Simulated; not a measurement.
# S6Tl4Sn2, PBE: a self-consistent calculation at fixed positions

Program: an electronic-structure code (development build), plane waves with its own PAW datasets. The cell is a slab in vacuum. It was generated, and needn't be a real material.

## Input

Lengths are in Å, energies in eV and positions fractional. Keys for the starting density, mixing and convergence are left out.

```yaml
crystal:
  lattice:
    - [11.783564, 0.0, 0.0]
    - [0.609357, 7.158302, 0.0]
    - [0.0, 0.0, 11.692038]
  atoms:
    - { symbol: S, position: [0.143094, 0.962348, 0.153299] }
    - { symbol: S, position: [0.808113, 0.005107, 0.105091] }
    - { symbol: Tl, position: [0.960767, 0.724299, 0.293343] }
    - { symbol: Tl, position: [0.936541, 0.229273, 0.286006] }
    - { symbol: Tl, position: [0.631205, 0.75343, 0.236774] }
    - { symbol: Tl, position: [0.327217, 0.213563, 0.028636] }
    - { symbol: Sn, position: [0.264855, 0.700695, 0.175537] }
    - { symbol: Sn, position: [0.690955, 0.27836, 0.080162] }
    - { symbol: S, position: [0.147125, 0.455979, 0.167023] }
    - { symbol: S, position: [0.802493, 0.51277, 0.103648] }
    - { symbol: S, position: [0.424462, 0.71586, 0.040289] }
    - { symbol: S, position: [0.530294, 0.269443, 0.22871] }
kpoints:
  mp_grid: { grid: [2, 3, 1], shift: [0.5, 0.5, 0.0] }
magnetization:
  spin_polarized: false
scf:
  occupations: { method: fermi_dirac }
  lower_state_search: "off"
hamiltonian:
  pseudopotentials: { kind: paw }
  xc: pbe
basis:
  ecutwfc: 420
```

## Result

- Free energy: -63237.4876 eV per cell, -5269.7906 eV per atom (its zero depends on the PAW datasets)
- Energy extrapolated to zero smearing: -63237.4398 eV per cell
- Valence electrons: 116
- k-points at the start of the run: 3
- Spin: not polarised

Electrons near each atom are the smooth valence density's integral over a sphere (radii in Å: S 1.32, Tl 1.40, Sn 1.40). The spheres may overlap, only waves up to 11 Å⁻¹ are summed, and the values aren't ionic charges.

| Atom | Electrons |
|---|---|
| S 1 | 5.26 |
| S 2 | 5.24 |
| Tl 3 | 11.11 |
| Tl 4 | 11.11 |
| Tl 5 | 11.12 |
| Tl 6 | 11.10 |
| Sn 7 | 12.36 |
| Sn 8 | 12.37 |
| S 9 | 5.24 |
| S 10 | 5.32 |
| S 11 | 5.11 |
| S 12 | 5.06 |

Long-wave Fourier components of the smooth valence density, as its integral over the cell times exp(-iG·r), in electrons:

| h k l | d, Å | Re | Im |
|---|---|---|---|
| 1 0 0 | 11.741 | 3.20 | 5.23 |
| 0 0 1 | 11.692 | 46.5 | -80.5 |
| 1 0 1 | 8.285 | -7.10 | -15.8 |
| 1 0 -1 | 8.285 | -22.5 | 5.13 |
| 0 1 0 | 7.158 | -5.13 | -0.16 |
| 1 1 0 | 6.356 | 10.5 | 1.87 |
| 0 1 1 | 6.105 | 7.52 | -5.69 |
| 0 1 -1 | 6.105 | -10.7 | -15.3 |
| 1 -1 0 | 5.894 | -7.73 | -1.57 |
| 2 0 0 | 5.871 | -12.6 | 4.02 |
| 0 0 2 | 5.846 | -22.1 | -36.8 |
| 1 1 1 | 5.584 | 8.75 | -7.66 |
| 1 1 -1 | 5.584 | 6.61 | 10.2 |
| 1 -1 1 | 5.263 | -1.68 | 1.98 |

This state isn't known to be the ground state.
